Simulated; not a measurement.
# NaSO2, PBEsol: a self-consistent calculation at fixed positions

Program: an electronic-structure code (development build), plane waves with its own PAW datasets. The cell is a known structure type with other elements put in, then strained and with its atoms displaced. It was generated, and needn't be a real material.

## Input

Lengths are in Å, energies in eV and positions fractional. Keys for the starting density, mixing and convergence are left out.

```yaml
crystal:
  lattice:
    - [0.898644, -3.018729, 0.082094]
    - [-0.059614, 1.684204, -2.697664]
    - [4.935756, 2.926595, -0.008905]
  atoms:
    - { symbol: Na, position: [0.974238, 0.965646, 0.000509] }
    - { symbol: S, position: [0.51601, 0.521054, 0.5051] }
    - { symbol: O, position: [0.232153, 0.783736, 0.685185] }
    - { symbol: O, position: [0.789511, 0.283035, 0.327071] }
kpoints:
  mp_grid: { grid: [7, 7, 3], shift: [0.5, 0.0, 0.5] }
magnetization:
  spin_polarized: false
scf:
  occupations: { method: fermi_dirac }
  lower_state_search: "off"
hamiltonian:
  pseudopotentials: { kind: paw }
  xc: pbesol
basis:
  ecutwfc: 420
```

## Result

- Free energy: -3479.0326 eV per cell, -869.7582 eV per atom (its zero depends on the PAW datasets)
- Energy extrapolated to zero smearing: -3479.0157 eV per cell
- Valence electrons: 27
- k-points at the start of the run: 74
- Spin: not polarised

Electrons near each atom are the smooth valence density's integral over a sphere (radii in Å: Na 1.40, S 1.32, O 0.95). The spheres may overlap, only waves up to 11 Å⁻¹ are summed, and the values aren't ionic charges.

| Atom | Electrons |
|---|---|
| Na 1 | 8.35 |
| S 2 | 5.34 |
| O 3 | 5.56 |
| O 4 | 5.57 |

Long-wave Fourier components of the smooth valence density, as the integral over the cell of the density times exp(-iG·r), in electrons:

| h k l | d, Å | Re | Im |
|---|---|---|---|
| 0 0 1 | 5.500 | -1.30 | 0.30 |
| 0 0 2 | 2.750 | 3.03 | 0.24 |
| 1 -1 -1 | 2.715 | 6.43 | -0.11 |
| 1 -1 0 | 2.658 | 0.36 | -1.39 |
| 0 1 0 | 2.656 | 4.27 | 1.64 |
| 1 0 0 | 2.639 | 5.74 | 1.10 |
| 0 1 1 | 2.549 | 0.94 | 2.75 |
| 1 0 -1 | 2.511 | 0.32 | 1.12 |
| 1 0 1 | 2.267 | 12.6 | 0.15 |
| 0 1 -1 | 2.261 | 13.0 | 0.06 |
| 1 -1 -2 | 2.260 | 12.2 | 1.02 |
| 1 -1 1 | 2.164 | 8.33 | 0.05 |
| 0 1 2 | 2.075 | 9.05 | -0.03 |
| 1 0 -2 | 2.042 | 8.44 | 0.97 |

This state isn't known to be the ground state.
